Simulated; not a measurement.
# Ba2Zr2F12, r2SCAN: a self-consistent calculation at fixed positions

Program: an electronic-structure code (development build), plane waves with its own PAW datasets. The cell is disordered. It was generated, and needn't be a real material.

## Input

Lengths are in Å, energies in eV and positions fractional. Keys for the starting density, mixing and convergence are left out.

```yaml
crystal:
  lattice:
    - [5.641138, -0.027575, 0.361227]
    - [0.174496, 6.285094, -0.29065]
    - [0.871312, -0.968477, 7.820606]
  atoms:
    - { symbol: Ba, position: [0.204468, 0.310454, 0.224415] }
    - { symbol: Ba, position: [0.641682, 0.110982, 0.759957] }
    - { symbol: Zr, position: [0.535802, 0.779107, 0.111602] }
    - { symbol: Zr, position: [0.164718, 0.708445, 0.807188] }
    - { symbol: F, position: [0.109053, 0.295541, 0.681876] }
    - { symbol: F, position: [0.047242, 0.911085, 0.387403] }
    - { symbol: F, position: [0.911775, 0.008408, 0.045299] }
    - { symbol: F, position: [0.876921, 0.722053, 0.504929] }
    - { symbol: F, position: [0.240766, 0.079355, 0.507863] }
    - { symbol: F, position: [0.973159, 0.78869, 0.180727] }
    - { symbol: F, position: [0.393181, 0.353176, 0.553841] }
    - { symbol: F, position: [0.396116, 0.830107, 0.5223] }
    - { symbol: F, position: [0.954778, 0.475053, 0.574779] }
    - { symbol: F, position: [0.810029, 0.381924, 0.045838] }
    - { symbol: F, position: [0.711128, 0.892356, 0.39847] }
    - { symbol: F, position: [0.72628, 0.520481, 0.286812] }
kpoints:
  mp_grid: { grid: [3, 3, 3], shift: [0.0, 0.5, 0.0] }
magnetization:
  spin_polarized: false
scf:
  occupations: { method: fermi_dirac }
  lower_state_search: "off"
hamiltonian:
  pseudopotentials: { kind: paw }
  xc: r2scan
basis:
  ecutwfc: 500
```

## Result

- Free energy: -30017.0881 eV per cell, -1876.0680 eV per atom (its zero depends on the PAW datasets)
- Energy extrapolated to zero smearing: -30016.8773 eV per cell
- Valence electrons: 128
- k-points at the start of the run: 14
- Spin: not polarised

Electrons near each atom are the smooth valence density's integral over a sphere (radii in Å: Ba 1.40, Zr 1.40, F 0.96). The spheres may overlap, only waves up to 11 Å⁻¹ are summed, and the values aren't ionic charges.

| Atom | Electrons |
|---|---|
| Ba 1 | 7.24 |
| Ba 2 | 7.27 |
| Zr 3 | 9.46 |
| Zr 4 | 9.43 |
| F 5 | 6.66 |
| F 6 | 6.57 |
| F 7 | 6.66 |
| F 8 | 6.54 |
| F 9 | 6.57 |
| F 10 | 6.65 |
| F 11 | 6.65 |
| F 12 | 6.63 |
| F 13 | 6.57 |
| F 14 | 6.64 |
| F 15 | 6.62 |
| F 16 | 6.62 |

Long-wave Fourier components of the smooth valence density, as its integral over the cell times exp(-iG·r), in electrons:

| h k l | d, Å | Re | Im |
|---|---|---|---|
| 0 0 1 | 7.694 | -18.6 | -8.97 |
| 0 1 0 | 6.201 | 4.89 | 13.8 |
| 1 0 0 | 5.560 | 17.4 | 2.48 |
| 0 1 -1 | 5.289 | -14.1 | 3.12 |
| 1 0 1 | 4.947 | 14.6 | 10.8 |
| 0 1 1 | 4.470 | 11.1 | -3.79 |
| 1 1 0 | 4.246 | -10.9 | -1.58 |
| 1 0 -1 | 4.166 | -14.8 | 13.3 |
| 1 -1 0 | 4.041 | 5.36 | -4.29 |
| 1 -1 1 | 3.996 | -15.3 | -10.9 |
| 0 0 2 | 3.847 | 12.5 | -15.8 |
| 1 1 1 | 3.749 | 11.2 | 0.50 |
| 1 1 -1 | 3.687 | 26.8 | -0.45 |
| 0 1 -2 | 3.552 | 19.2 | -6.22 |

This state isn't known to be the ground state.
